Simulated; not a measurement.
# Br8Pa2, PBE: a self-consistent calculation at fixed positions

Program: an electronic-structure code (development build), plane waves with its own PAW datasets. The cell is a known structure type with other elements put in, at an estimated volume. It was generated, and needn't be a real material.

## Input

Lengths are in Å, energies in eV and positions fractional. Keys for the starting density, mixing and convergence are left out.

```yaml
crystal:
  lattice:
    - [-4.416553, 4.416553, 3.944161]
    - [4.416553, -4.416553, 3.944161]
    - [4.416553, 4.416553, -3.944161]
  atoms:
    - { symbol: Br, position: [0.352, 0.795, 0.557] }
    - { symbol: Br, position: [0.795, 0.738, 0.443] }
    - { symbol: Br, position: [0.738, 0.795, 0.943] }
    - { symbol: Br, position: [0.795, 0.352, 0.057] }
    - { symbol: Br, position: [0.648, 0.205, 0.443] }
    - { symbol: Br, position: [0.205, 0.648, 0.943] }
    - { symbol: Br, position: [0.262, 0.205, 0.057] }
    - { symbol: Br, position: [0.205, 0.262, 0.557] }
    - { symbol: Pa, position: [0.125, 0.875, 0.25] }
    - { symbol: Pa, position: [0.875, 0.125, 0.75] }
kpoints:
  mp_grid: { grid: [3, 3, 3], shift: [0.5, 0.5, 0.5] }
magnetization:
  spin_polarized: false
scf:
  occupations: { method: fermi_dirac, width: 0.0822 }
  lower_state_search: "off"
hamiltonian:
  pseudopotentials: { kind: paw }
  xc: pbe
basis:
  ecutwfc: 420
```

## Result

- Free energy: -49575.1942 eV per cell, -4957.5194 eV per atom (its zero depends on the PAW datasets)
- Energy extrapolated to zero smearing: -49574.9604 eV per cell
- Valence electrons: 82
- k-points at the start of the run: 6
- Spin: not polarised

Electrons near each atom are the smooth valence density's integral over a sphere (radii in Å: Br 1.40, Pa 1.40). The spheres may overlap, only waves up to 11 Å⁻¹ are summed, and the values aren't ionic charges.

| Atom | Electrons |
|---|---|
| Br 1 | 6.12 |
| Br 2 | 6.12 |
| Br 3 | 6.12 |
| Br 4 | 6.12 |
| Br 5 | 6.12 |
| Br 6 | 6.12 |
| Br 7 | 6.12 |
| Br 8 | 6.12 |
| Pa 9 | 9.64 |
| Pa 10 | 9.64 |

Long-wave Fourier components of the smooth valence density, as its integral over the cell times exp(-iG·r), in electrons:

| h k l | d, Å | Re | Im |
|---|---|---|---|
| 0 1 0 | 5.884 | 12.1 | 0.00 |
| 0 1 -1 | 5.884 | -12.1 | 0.00 |
| 1 0 0 | 5.884 | 12.1 | 0.00 |
| 1 0 -1 | 5.884 | 12.1 | 0.00 |
| 1 -1 -1 | 4.417 | 19.7 | 0.00 |
| 1 -1 1 | 4.417 | -19.7 | 0.00 |
| 0 1 1 | 3.532 | 0.41 | 0.00 |
| 1 -2 0 | 3.532 | -0.41 | 0.00 |
| 1 -2 1 | 3.532 | -0.41 | 0.00 |
| 2 -1 -1 | 3.532 | 0.41 | 0.00 |
| 0 1 -2 | 3.532 | -0.41 | 0.00 |
| 1 0 1 | 3.532 | -0.41 | 0.00 |
| 1 0 -2 | 3.532 | -0.41 | 0.00 |
| 2 -1 0 | 3.532 | -0.41 | 0.00 |

This state isn't known to be the ground state.
